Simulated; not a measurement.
# Cu2Ga2S4, r2SCAN: a self-consistent calculation at fixed positions

Program: an electronic-structure code (development build), plane waves with its own PAW datasets. The cell matches entry 9009928 of the Crystallography Open Database, at 1.007 times its volume per atom.

## Input

Lengths are in Å, energies in eV and positions fractional. Keys for the starting density, mixing and convergence are left out.

```yaml
crystal:
  lattice:
    - [-2.68180235, 2.68180235, 5.25234324]
    - [2.68180235, -2.68180235, 5.25234324]
    - [2.68180235, 2.68180235, -5.25234324]
  atoms:
    - { symbol: Cu, position: [0.0, 0.0, 0.0] }
    - { symbol: Cu, position: [0.75, 0.25, 0.5] }
    - { symbol: Ga, position: [0.5, 0.5, 0.0] }
    - { symbol: Ga, position: [0.25, 0.75, 0.5] }
    - { symbol: S, position: [0.375, 0.397, 0.522] }
    - { symbol: S, position: [0.603, 0.125, 0.978] }
    - { symbol: S, position: [0.875, 0.853, 0.478] }
    - { symbol: S, position: [0.147, 0.625, 0.022] }
kpoints:
  mp_grid: { grid: [4, 4, 5], shift: [0.0, 0.0, 0.5] }
magnetization:
  spin_polarized: true
scf:
  occupations: { method: fermi_dirac }
hamiltonian:
  pseudopotentials: { kind: paw }
  xc: r2scan
basis:
  ecutwfc: 500
```

## Result

- Free energy: -24471.6820 eV per cell, -3058.9602 eV per atom (its zero depends on the PAW datasets)
- Energy extrapolated to zero smearing: -24471.6820 eV per cell
- Valence electrons: 88
- k-points at the start of the run: 27
- Spin: collinear, with every site's spin moment under 0.01 μB

Electrons near each atom are the smooth valence density's integral over a sphere (radii in Å: Cu 1.40, Ga 1.40, S 1.32). The spheres may overlap, only waves up to 11 Å⁻¹ are summed, and the values aren't ionic charges.

| Atom | Electrons |
|---|---|
| Cu 1 | 18.60 |
| Cu 2 | 18.60 |
| Ga 3 | 12.53 |
| Ga 4 | 12.53 |
| S 5 | 5.52 |
| S 6 | 5.52 |
| S 7 | 5.52 |
| S 8 | 5.52 |

Long-wave Fourier components of the smooth valence density, as its integral over the cell times exp(-iG·r), in electrons:

| h k l | d, Å | Re | Im |
|---|---|---|---|
| 0 1 0 | 4.777 | 5.19 | -5.19 |
| 0 1 -1 | 4.777 | 5.19 | 5.19 |
| 1 0 0 | 4.777 | 5.19 | 5.19 |
| 1 0 -1 | 4.777 | 5.19 | -5.19 |
| 0 2 -1 | 3.075 | 47.8 | -10.9 |
| 1 1 0 | 3.075 | 47.8 | 10.9 |
| 1 1 -2 | 3.075 | 47.8 | 10.9 |
| 2 0 -1 | 3.075 | 47.8 | -10.9 |
| 2 1 -2 | 2.932 | 6.10 | 6.10 |
| 1 2 -2 | 2.932 | 6.10 | -6.10 |
| 1 2 -1 | 2.932 | 6.10 | 6.10 |
| 2 1 -1 | 2.932 | 6.10 | -6.10 |
| 1 -1 1 | 2.682 | 36.4 | 0.00 |
| 1 -1 -1 | 2.682 | 36.4 | 0.00 |

This state isn't known to be the ground state.
